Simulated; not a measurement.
# Lu2Si2O7, a composed functional: a self-consistent calculation at fixed positions

Program: an electronic-structure code (development build), plane waves with its own PAW datasets. The cell is strained, with displaced atoms. It was generated, and needn't be a real material.

## Input

Lengths are in Å, energies in eV and positions fractional. Keys for the starting density, mixing and convergence are left out.

```yaml
crystal:
  lattice:
    - [3.454156, 4.461388, -0.003648]
    - [3.485548, -4.485414, -0.042521]
    - [1.035917, -0.023755, -4.689275]
  atoms:
    - { symbol: Lu, position: [0.302465, 0.691359, 0.994269] }
    - { symbol: Lu, position: [0.685221, 0.296209, 0.986694] }
    - { symbol: Si, position: [0.210724, 0.207462, 0.618981] }
    - { symbol: Si, position: [0.781975, 0.789986, 0.395119] }
    - { symbol: O, position: [0.999467, 0.015986, 0.484422] }
    - { symbol: O, position: [0.370747, 0.390192, 0.304255] }
    - { symbol: O, position: [0.61189, 0.602285, 0.713392] }
    - { symbol: O, position: [0.377147, 0.067014, 0.790019] }
    - { symbol: O, position: [0.897923, 0.617829, 0.22944] }
    - { symbol: O, position: [0.610658, 0.912754, 0.221224] }
    - { symbol: O, position: [0.081556, 0.39133, 0.788703] }
kpoints:
  mp_grid: { grid: [4, 4, 4], shift: [0.5, 0.0, 0.0] }
magnetization:
  spin_polarized: false
scf:
  occupations: { method: fermi_dirac }
  lower_state_search: "off"
hamiltonian:
  pseudopotentials: { kind: paw }
  xc: { exchange: r2scan, correlation: pbesol }
basis:
  ecutwfc: 500
```

## Result

- Free energy: -34802.7459 eV per cell, -3163.8860 eV per atom (its zero depends on the PAW datasets)
- Energy extrapolated to zero smearing: -34802.7459 eV per cell
- Valence electrons: 100
- k-points at the start of the run: 32
- Spin: not polarised

Electrons near each atom are the smooth valence density's integral over a sphere (radii in Å: Lu 1.40, Si 1.40, O 0.95). The spheres may overlap, only waves up to 11 Å⁻¹ are summed, and the values aren't ionic charges.

| Atom | Electrons |
|---|---|
| Lu 1 | 22.93 |
| Lu 2 | 22.89 |
| Si 3 | 6.68 |
| Si 4 | 7.09 |
| O 5 | 5.96 |
| O 6 | 5.85 |
| O 7 | 5.86 |
| O 8 | 5.95 |
| O 9 | 5.93 |
| O 10 | 5.94 |
| O 11 | 5.89 |

Long-wave Fourier components of the smooth valence density, as the integral over the cell of the density times exp(-iG·r), in electrons:

| h k l | d, Å | Re | Im |
|---|---|---|---|
| 0 1 0 | 5.409 | -14.7 | -0.40 |
| 1 0 0 | 5.384 | -16.0 | -0.71 |
| 0 0 1 | 4.682 | 34.1 | 1.93 |
| 1 -1 0 | 4.473 | -17.9 | 0.79 |
| 0 1 1 | 3.912 | -7.46 | -1.31 |
| 1 0 1 | 3.878 | -10.9 | -1.93 |
| 1 1 0 | 3.383 | 21.2 | 1.09 |
| 1 0 -1 | 3.266 | -21.8 | 0.51 |
| 0 1 -1 | 3.258 | -21.1 | 1.30 |
| 1 -1 -1 | 3.248 | -39.0 | 2.47 |
| 1 -1 1 | 3.221 | -36.3 | -3.30 |
| 1 1 1 | 3.087 | 40.0 | 5.03 |
| 1 -2 0 | 2.734 | 22.7 | -0.83 |
| 2 -1 0 | 2.724 | 26.5 | 1.44 |

This state isn't known to be the ground state.
